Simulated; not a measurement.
# Ga10N10, PBE: a self-consistent calculation at fixed positions

Program: an electronic-structure code (development build), plane waves with its own PAW datasets. The cell is a slab in vacuum. It was generated, and needn't be a real material.

## Input

Lengths are in Å, energies in eV and positions fractional. Keys for the starting density, mixing and convergence are left out.

```yaml
crystal:
  lattice:
    - [6.174074, 0.0, 0.0]
    - [0.790887, 3.077448, 0.0]
    - [0.0, 0.0, 22.55968]
  atoms:
    - { symbol: Ga, position: [0.170266, 0.634117, 0.080276] }
    - { symbol: Ga, position: [0.384318, 0.056751, 0.191678] }
    - { symbol: Ga, position: [0.625916, 0.438617, 0.303858] }
    - { symbol: Ga, position: [0.832148, 0.840716, 0.406755] }
    - { symbol: Ga, position: [0.051077, 0.21864, 0.512983] }
    - { symbol: Ga, position: [0.636175, 0.921307, 0.065638] }
    - { symbol: Ga, position: [0.847544, 0.323213, 0.174263] }
    - { symbol: Ga, position: [0.084995, 0.706727, 0.279802] }
    - { symbol: Ga, position: [0.305205, 0.099108, 0.388307] }
    - { symbol: Ga, position: [0.509527, 0.497451, 0.498266] }
    - { symbol: "N", position: [0.469868, 0.47171, 0.041702] }
    - { symbol: "N", position: [0.671412, 0.884877, 0.15277] }
    - { symbol: "N", position: [0.899917, 0.319878, 0.261392] }
    - { symbol: "N", position: [0.137507, 0.672295, 0.370656] }
    - { symbol: "N", position: [0.347353, 0.065922, 0.477132] }
    - { symbol: "N", position: [0.93644, 0.744733, 0.02634] }
    - { symbol: "N", position: [0.138455, 0.172466, 0.133193] }
    - { symbol: "N", position: [0.358806, 0.557717, 0.237824] }
    - { symbol: "N", position: [0.597776, 0.94818, 0.350385] }
    - { symbol: "N", position: [0.799766, 0.346154, 0.457401] }
kpoints:
  mp_grid: { grid: [3, 6, 1], shift: [0.5, 0.0, 0.0] }
magnetization:
  spin_polarized: false
scf:
  occupations: { method: fermi_dirac }
  lower_state_search: "off"
hamiltonian:
  pseudopotentials: { kind: paw }
  xc: pbe
basis:
  ecutwfc: 420
```

## Result

- Free energy: -41669.8702 eV per cell, -2083.4935 eV per atom (its zero depends on the PAW datasets)
- Energy extrapolated to zero smearing: -41669.7226 eV per cell
- Valence electrons: 180
- k-points at the start of the run: 10
- Spin: not polarised

Electrons near each atom are the smooth valence density's integral over a sphere (radii in Å: Ga 1.40, N 1.02). The spheres may overlap, only waves up to 11 Å⁻¹ are summed, and the values aren't ionic charges.

| Atom | Electrons |
|---|---|
| Ga 1 | 12.89 |
| Ga 2 | 13.07 |
| Ga 3 | 12.91 |
| Ga 4 | 12.95 |
| Ga 5 | 12.29 |
| Ga 6 | 12.80 |
| Ga 7 | 12.82 |
| Ga 8 | 12.86 |
| Ga 9 | 12.97 |
| Ga 10 | 12.58 |
| N 11 | 4.76 |
| N 12 | 4.98 |
| N 13 | 4.99 |
| N 14 | 4.97 |
| N 15 | 4.99 |
| N 16 | 4.55 |
| N 17 | 4.93 |
| N 18 | 5.01 |
| N 19 | 5.08 |
| N 20 | 4.97 |

Long-wave Fourier components of the smooth valence density, as its integral over the cell times exp(-iG·r), in electrons:

| h k l | d, Å | Re | Im |
|---|---|---|---|
| 0 0 1 | 22.560 | -19.4 | -104 |
| 0 0 2 | 11.280 | 13.2 | -3.89 |
| 0 0 3 | 7.520 | -17.1 | -29.5 |
| 1 0 0 | 5.980 | -1.50 | -0.73 |
| 1 0 1 | 5.780 | -0.35 | 3.67 |
| 1 0 -1 | 5.780 | -1.92 | 1.70 |
| 0 0 4 | 5.640 | 10.3 | -8.96 |
| 1 0 2 | 5.283 | -4.53 | -1.28 |
| 1 0 -2 | 5.283 | 0.26 | -0.09 |
| 1 0 3 | 4.680 | 1.49 | 7.70 |
| 1 0 -3 | 4.680 | -3.31 | 0.32 |
| 0 0 5 | 4.512 | -14.6 | -11.4 |
| 1 0 4 | 4.103 | -4.07 | -1.07 |
| 1 0 -4 | 4.103 | 1.24 | -1.60 |

This state isn't known to be the ground state.
